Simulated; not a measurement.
# Cl6Dy2, a composed functional: a self-consistent calculation at fixed positions

Program: an electronic-structure code (development build), plane waves with its own PAW datasets. The cell is a crystal's, with a point defect. It was generated, and needn't be a real material.

## Input

Lengths are in Å, energies in eV and positions fractional. Keys for the starting density, mixing and convergence are left out.

```yaml
crystal:
  lattice:
    - [3.846643, 0.088866, 0.05194]
    - [1.785749, -5.742135, -0.292258]
    - [-0.115789, -0.458258, -9.044034]
  atoms:
    - { symbol: Cl, position: [0.547686, 0.811049, 0.737969] }
    - { symbol: Cl, position: [0.374223, 0.187725, 0.251173] }
    - { symbol: Cl, position: [0.183868, 0.685341, 0.450833] }
    - { symbol: Dy, position: [0.890013, 0.27581, 0.9487] }
    - { symbol: Cl, position: [0.83372, 0.314825, 0.567031] }
    - { symbol: Cl, position: [0.122672, 0.718906, 0.048958] }
    - { symbol: Cl, position: [0.216941, 0.533061, 0.756431] }
    - { symbol: Dy, position: [0.732232, 0.490326, 0.249612] }
kpoints:
  mp_grid: { grid: [5, 3, 2], shift: [0.5, 0.5, 0.5] }
magnetization:
  spin_polarized: false
scf:
  occupations: { method: fermi_dirac, width: 0.0107 }
  lower_state_search: standard
hamiltonian:
  pseudopotentials: { kind: paw }
  xc: { exchange: r2scan, correlation: pbe }
basis:
  ecutwfc: 500
```

## Result

- Free energy: -27735.7236 eV per cell, -3466.9655 eV per atom (its zero depends on the PAW datasets)
- Energy extrapolated to zero smearing: -27735.7126 eV per cell
- Valence electrons: 82
- k-points at the start of the run: 15
- Spin: not polarised

Electrons near each atom are the smooth valence density's integral over a sphere (radii in Å: Cl 1.28, Dy 1.40). The spheres may overlap, only waves up to 11 Å⁻¹ are summed, and the values aren't ionic charges.

| Atom | Electrons |
|---|---|
| Cl 1 | 6.15 |
| Cl 2 | 6.30 |
| Cl 3 | 6.21 |
| Dy 4 | 17.68 |
| Cl 5 | 6.16 |
| Cl 6 | 6.26 |
| Cl 7 | 6.21 |
| Dy 8 | 17.77 |

Long-wave Fourier components of the smooth valence density, as the integral over the cell of the density times exp(-iG·r), in electrons:

| h k l | d, Å | Re | Im |
|---|---|---|---|
| 0 0 1 | 9.003 | 11.1 | -7.42 |
| 0 1 0 | 5.759 | -26.8 | -10.7 |
| 0 1 1 | 5.099 | -1.90 | -0.30 |
| 0 1 -1 | 4.636 | 1.65 | -20.2 |
| 0 0 2 | 4.502 | -6.57 | 5.13 |
| 0 1 2 | 3.741 | 15.9 | -8.24 |
| 1 0 0 | 3.695 | 10.3 | 13.7 |
| 1 1 0 | 3.597 | 10.7 | -20.0 |
| 1 0 -1 | 3.487 | 2.66 | 1.66 |
| 0 1 -2 | 3.379 | 4.02 | -5.65 |
| 1 0 1 | 3.354 | 16.7 | 9.60 |
| 1 1 1 | 3.354 | -1.70 | -7.04 |
| 1 1 -1 | 3.327 | 9.51 | -7.69 |
| 0 0 3 | 3.001 | 6.07 | 17.3 |

This state isn't known to be the ground state. Spin polarisation was switched off, and a magnetic state may lie much lower.
